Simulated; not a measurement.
# ONH3, r2SCAN0: a self-consistent calculation at fixed positions

Program: an electronic-structure code (development build), plane waves with its own PAW datasets. The system is an isolated atom, molecule or cluster in a periodic box.

## Input

Lengths are in Å, energies in eV and positions fractional. Keys for the starting density, mixing and convergence are left out.

```yaml
crystal:
  lattice:
    - [11.164403, 0.0, 0.0]
    - [0.0, 11.515165, 0.0]
    - [0.0, 0.0, 11.063966]
  atoms:
    - { symbol: O, position: [0.500549051, 0.584274498, 0.53493463] }
    - { symbol: "N", position: [0.429457072, 0.481646299, 0.525687645] }
    - { symbol: H, position: [0.571213286, 0.569068475, 0.497807908] }
    - { symbol: H, position: [0.428786714, 0.467778591, 0.432679204] }
    - { symbol: H, position: [0.481796603, 0.415725502, 0.567320796] }
kpoints:
  mp_grid: { grid: [1, 1, 1], shift: [0, 0, 0] }
magnetization:
  spin_polarized: false
scf:
  occupations: { method: gaussian, width: 0.0168 }
hamiltonian:
  pseudopotentials: { kind: paw }
  xc: r2scan0
basis:
  ecutwfc: 500
```

## Result

- Free energy: -998.5366 eV per cell, -199.7073 eV per atom (its zero depends on the PAW datasets)
- Valence electrons: 14
- k-points at the start of the run: 1
- Spin: not polarised

Electrons near each atom are the smooth valence density's integral over a sphere (radii in Å: O 0.95, N 1.02, H 0.66). The spheres may overlap, only waves up to 11 Å⁻¹ are summed, and the values aren't ionic charges.

| Atom | Electrons |
|---|---|
| O 1 | 6.02 |
| N 2 | 5.39 |
| H 3 | 1.24 |
| H 4 | 0.94 |
| H 5 | 0.90 |

Long-wave Fourier components of the smooth valence density, as its integral over the cell times exp(-iG·r), in electrons:

| h k l | d, Å | Re | Im |
|---|---|---|---|
| 0 1 0 | 11.515 | -12.5 | 2.30 |
| 1 0 0 | 11.164 | -12.9 | -2.36 |
| 0 0 1 | 11.064 | -13.2 | 2.20 |
| 1 1 0 | 8.016 | 11.0 | -0.02 |
| 1 -1 0 | 8.016 | 12.0 | 4.58 |
| 0 1 1 | 7.978 | 11.3 | -4.13 |
| 0 1 -1 | 7.978 | 12.3 | -0.29 |
| 1 0 1 | 7.859 | 12.5 | 0.15 |
| 1 0 -1 | 7.859 | 11.9 | 4.28 |
| 1 1 1 | 6.491 | -10.2 | 1.81 |
| 1 1 -1 | 6.491 | -10.6 | -1.69 |
| 1 -1 1 | 6.491 | -12.1 | -2.51 |
| 1 -1 -1 | 6.491 | -10.6 | -6.19 |
| 0 2 0 | 5.758 | 8.74 | -3.51 |

This state isn't known to be the ground state.
